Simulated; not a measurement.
# Cu6Se4, a composed functional: a self-consistent calculation at fixed positions

Program: an electronic-structure code (development build), plane waves with its own PAW datasets. The cell is disordered. It was generated, and needn't be a real material.

## Input

Lengths are in Å, energies in eV and positions fractional. Keys for the starting density, mixing and convergence are left out.

```yaml
crystal:
  lattice:
    - [6.284903, 0.76798, -0.623449]
    - [-0.358241, 5.781212, 0.650107]
    - [0.310357, -0.584528, 4.968422]
  atoms:
    - { symbol: Cu, position: [0.942767, 0.62157, 0.84184] }
    - { symbol: Cu, position: [0.770774, 0.663648, 0.333695] }
    - { symbol: Se, position: [0.069154, 0.345524, 0.236742] }
    - { symbol: Se, position: [0.173823, 0.974493, 0.980311] }
    - { symbol: Se, position: [0.460379, 0.406004, 0.19038] }
    - { symbol: Se, position: [0.021147, 0.983373, 0.500845] }
    - { symbol: Cu, position: [0.517026, 0.714729, 0.820956] }
    - { symbol: Cu, position: [0.705762, 0.196376, 0.766248] }
    - { symbol: Cu, position: [0.443263, 0.992736, 0.393899] }
    - { symbol: Cu, position: [0.280651, 0.339931, 0.708379] }
kpoints:
  mp_grid: { grid: [3, 3, 4], shift: [0.5, 0.5, 0.5] }
magnetization:
  spin_polarized: false
scf:
  occupations: { method: gaussian, width: 0.0179 }
  lower_state_search: "off"
hamiltonian:
  pseudopotentials: { kind: paw }
  xc: { exchange: r2scan, correlation: pbe }
basis:
  ecutwfc: 500
```

## Result

- Free energy: -61688.0337 eV per cell, -6168.8034 eV per atom (its zero depends on the PAW datasets)
- Energy extrapolated to zero smearing: -61688.0333 eV per cell
- Valence electrons: 178
- k-points at the start of the run: 18
- Spin: not polarised

Electrons near each atom are the smooth valence density's integral over a sphere (radii in Å: Cu 1.40, Se 1.40). The spheres may overlap, only waves up to 11 Å⁻¹ are summed, and the values aren't ionic charges.

| Atom | Electrons |
|---|---|
| Cu 1 | 18.26 |
| Cu 2 | 18.27 |
| Se 3 | 15.10 |
| Se 4 | 15.07 |
| Se 5 | 14.99 |
| Se 6 | 15.02 |
| Cu 7 | 18.18 |
| Cu 8 | 18.05 |
| Cu 9 | 18.26 |
| Cu 10 | 18.29 |

Long-wave Fourier components of the smooth valence density, as its integral over the cell times exp(-iG·r), in electrons:

| h k l | d, Å | Re | Im |
|---|---|---|---|
| 1 0 0 | 6.347 | -3.59 | -5.16 |
| 0 1 0 | 5.822 | -3.34 | -2.12 |
| 0 0 1 | 5.006 | -1.98 | 13.3 |
| 1 1 0 | 4.396 | -23.9 | -9.89 |
| 1 -1 0 | 4.192 | 20.8 | -14.5 |
| 1 0 -1 | 4.029 | 5.18 | -4.22 |
| 1 0 1 | 3.839 | -0.51 | -5.96 |
| 0 1 -1 | 3.808 | -18.1 | 5.00 |
| 0 1 1 | 3.784 | -17.7 | 4.09 |
| 1 1 -1 | 3.369 | 28.5 | -19.4 |
| 1 -1 -1 | 3.259 | 4.72 | 8.55 |
| 1 1 1 | 3.241 | -3.24 | 12.1 |
| 2 0 0 | 3.174 | 17.7 | 2.67 |
| 1 -1 1 | 3.170 | -14.5 | -14.0 |

This state isn't known to be the ground state.
